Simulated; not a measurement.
# Fe4Be4O12, PBE +U: a self-consistent calculation at fixed positions

Program: an electronic-structure code (development build), plane waves with its own PAW datasets. The cell is a known structure type with other elements put in, at an estimated volume. It was generated, and needn't be a real material.

## Input

Lengths are in Å, energies in eV and positions fractional. Keys for the starting density, mixing and convergence are left out.

```yaml
crystal:
  lattice:
    - [0.0, 5.44241973, 5.1440191]
    - [-2.35664106, 4.08181705, 0.0]
    - [4.71328211, 2.72121437, -5.1440191]
  atoms:
    - { symbol: Fe, position: [0.0, 0.0, 0.0] }
    - { symbol: Fe, position: [0.5, 0.0, 0.5] }
    - { symbol: Fe, position: [0.0, 0.0, 0.5] }
    - { symbol: Fe, position: [0.5, 0.0, 0.0] }
    - { symbol: Be, position: [0.0, 0.5, 0.25] }
    - { symbol: Be, position: [0.5, 0.5, 0.75] }
    - { symbol: Be, position: [0.0, 0.5, 0.75] }
    - { symbol: Be, position: [0.5, 0.5, 0.25] }
    - { symbol: O, position: [0.13705, 0.2259, 0.38705] }
    - { symbol: O, position: [0.63705, 0.2259, 0.88705] }
    - { symbol: O, position: [0.0, 0.7741, 0.25] }
    - { symbol: O, position: [0.5, 0.7741, 0.75] }
    - { symbol: O, position: [0.36295, 0.5, 0.61295] }
    - { symbol: O, position: [0.86295, 0.5, 0.11295] }
    - { symbol: O, position: [0.36295, 0.7741, 0.11295] }
    - { symbol: O, position: [0.86295, 0.7741, 0.61295] }
    - { symbol: O, position: [0.0, 0.2259, 0.75] }
    - { symbol: O, position: [0.5, 0.2259, 0.25] }
    - { symbol: O, position: [0.13705, 0.5, 0.88705] }
    - { symbol: O, position: [0.63705, 0.5, 0.38705] }
kpoints:
  mp_grid: { grid: [3, 5, 3], shift: [0.5, 0.0, 0.0] }
magnetization:
  spin_polarized: true
scf:
  occupations: { method: fermi_dirac }
hamiltonian:
  pseudopotentials: { kind: paw }
  xc: pbe
  hubbard: { projectors: atomic, sites: [{ species: Fe, l: d, u_eff: 3.74 }] }
basis:
  ecutwfc: 420
```

## Result

- Free energy: -25078.9602 eV per cell, -1253.9480 eV per atom (its zero depends on the PAW datasets)
- Energy extrapolated to zero smearing: -25078.8111 eV per cell
- Valence electrons: 144
- k-points at the start of the run: 23
- Spin: collinear
- Total spin moment of the cell: about 16.1 μB

Electrons near each atom are the smooth valence density's integral over a sphere (radii in Å: Fe 1.40, Be 1.31, O 0.95). The spheres may overlap, only waves up to 11 Å⁻¹ are summed, and the values aren't ionic charges. The spin moments are the program's own, from other spheres that don't overlap.

| Atom | Electrons | Spin moment, μB |
|---|---|---|
| Fe 1 | 15.00 | 3.90 |
| Fe 2 | 15.00 | 3.90 |
| Fe 3 | 15.00 | 3.90 |
| Fe 4 | 15.00 | 3.90 |
| Be 5 | 8.84 | 0.01 |
| Be 6 | 8.84 | 0.01 |
| Be 7 | 8.84 | 0.01 |
| Be 8 | 8.84 | 0.01 |
| O 9 | 5.77 | -0.03 |
| O 10 | 5.77 | -0.03 |
| O 11 | 5.77 | -0.03 |
| O 12 | 5.77 | -0.03 |
| O 13 | 5.77 | -0.03 |
| O 14 | 5.77 | -0.03 |
| O 15 | 5.77 | -0.03 |
| O 16 | 5.77 | -0.03 |
| O 17 | 5.77 | -0.03 |
| O 18 | 5.77 | -0.03 |
| O 19 | 5.77 | -0.03 |
| O 20 | 5.77 | -0.03 |

Long-wave Fourier components of the smooth valence density, as its integral over the cell times exp(-iG·r), in electrons:

| h k l | d, Å | Re | Im |
|---|---|---|---|
| 0 0 2 | 3.608 | 31.2 | 0.00 |
| 0 1 0 | 3.608 | 31.2 | 0.00 |
| 2 1 0 | 3.608 | 31.2 | 0.00 |
| 2 1 -2 | 2.804 | 56.8 | 0.00 |
| 0 1 2 | 2.804 | 56.8 | 0.00 |
| 2 0 0 | 2.804 | 56.8 | 0.00 |
| 2 0 -2 | 2.572 | -9.40 | 0.00 |
| 0 1 -2 | 2.357 | 20.9 | 0.00 |
| 2 1 2 | 2.357 | 20.9 | 0.00 |
| 2 2 0 | 2.357 | 20.9 | 0.00 |
| 1 1 3 | 2.143 | -30.3 | 0.00 |
| 1 1 -3 | 2.143 | 30.3 | 0.00 |
| 1 -1 1 | 2.143 | -30.3 | 0.00 |
| 3 1 1 | 2.143 | 30.3 | 0.00 |

This state isn't known to be the ground state.
